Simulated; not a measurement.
# S6P2Tl2, LDA: a self-consistent calculation at fixed positions

Program: an electronic-structure code (development build), plane waves with its own PAW datasets. The cell is a known structure type with other elements put in, at an estimated volume, with no exact symmetry. It was generated, and needn't be a real material.

## Input

Lengths are in Å, energies in eV and positions fractional. Keys for the starting density, mixing and convergence are left out.

```yaml
crystal:
  lattice:
    - [0.03843446, 6.7947519, -0.02272841]
    - [3.82253539, -3.39013099, 4.39661503]
    - [3.85140171, 3.43436477, -4.38819984]
  atoms:
    - { symbol: S, position: [0.507843, 0.310997, 0.298527] }
    - { symbol: S, position: [0.490231, 0.695128, 0.691245] }
    - { symbol: P, position: [0.345066, 0.341167, 0.657567] }
    - { symbol: P, position: [0.656015, 0.662188, 0.333997] }
    - { symbol: Tl, position: [0.00868, 0.733374, 0.723841] }
    - { symbol: Tl, position: [0.004811, 0.257339, 0.253722] }
    - { symbol: S, position: [0.467002, 0.220624, 0.769608] }
    - { symbol: S, position: [0.985384, 0.235665, 0.780864] }
    - { symbol: S, position: [0.532724, 0.775744, 0.225283] }
    - { symbol: S, position: [0.014921, 0.779896, 0.219898] }
kpoints:
  mp_grid: { grid: [4, 3, 3], shift: [0.0, 0.0, 0.0] }
magnetization:
  spin_polarized: false
scf:
  occupations: { method: tetrahedron }
  lower_state_search: "off"
hamiltonian:
  pseudopotentials: { kind: paw }
  xc: lda
basis:
  ecutwfc: 420
```

## Result

- Free energy: -28964.7430 eV per cell, -2896.4743 eV per atom (its zero depends on the PAW datasets)
- Valence electrons: 72
- k-points at the start of the run: 19
- Spin: not polarised

Electrons near each atom are the smooth valence density's integral over a sphere (radii in Å: S 1.32, P 1.39, Tl 1.40). The spheres may overlap, only waves up to 11 Å⁻¹ are summed, and the values aren't ionic charges.

| Atom | Electrons |
|---|---|
| S 1 | 5.63 |
| S 2 | 5.62 |
| P 3 | 6.00 |
| P 4 | 6.16 |
| Tl 5 | 11.14 |
| Tl 6 | 11.15 |
| S 7 | 5.50 |
| S 8 | 5.48 |
| S 9 | 5.57 |
| S 10 | 5.49 |

Long-wave Fourier components of the smooth valence density, as the integral over the cell of the density times exp(-iG·r), in electrons:

| h k l | d, Å | Re | Im |
|---|---|---|---|
| 0 1 0 | 5.779 | -5.94 | 0.02 |
| 0 0 1 | 5.766 | -5.85 | -0.33 |
| 1 -1 1 | 5.387 | 8.33 | -1.03 |
| 1 0 0 | 5.352 | 7.88 | -0.92 |
| 1 0 1 | 5.116 | 10.1 | 0.25 |
| 1 -1 0 | 5.058 | 8.43 | 0.29 |
| 0 1 -1 | 4.381 | 8.59 | -0.70 |
| 0 1 1 | 3.837 | -2.71 | -1.83 |
| 2 -1 1 | 3.397 | 13.0 | -0.47 |
| 1 -1 2 | 3.333 | -2.43 | -0.10 |
| 1 -2 1 | 3.322 | -1.57 | -0.10 |
| 1 1 0 | 3.322 | -1.05 | -0.09 |
| 1 0 -1 | 3.301 | -1.97 | 0.20 |
| 1 0 2 | 3.136 | -11.6 | -1.00 |

This state isn't known to be the ground state.
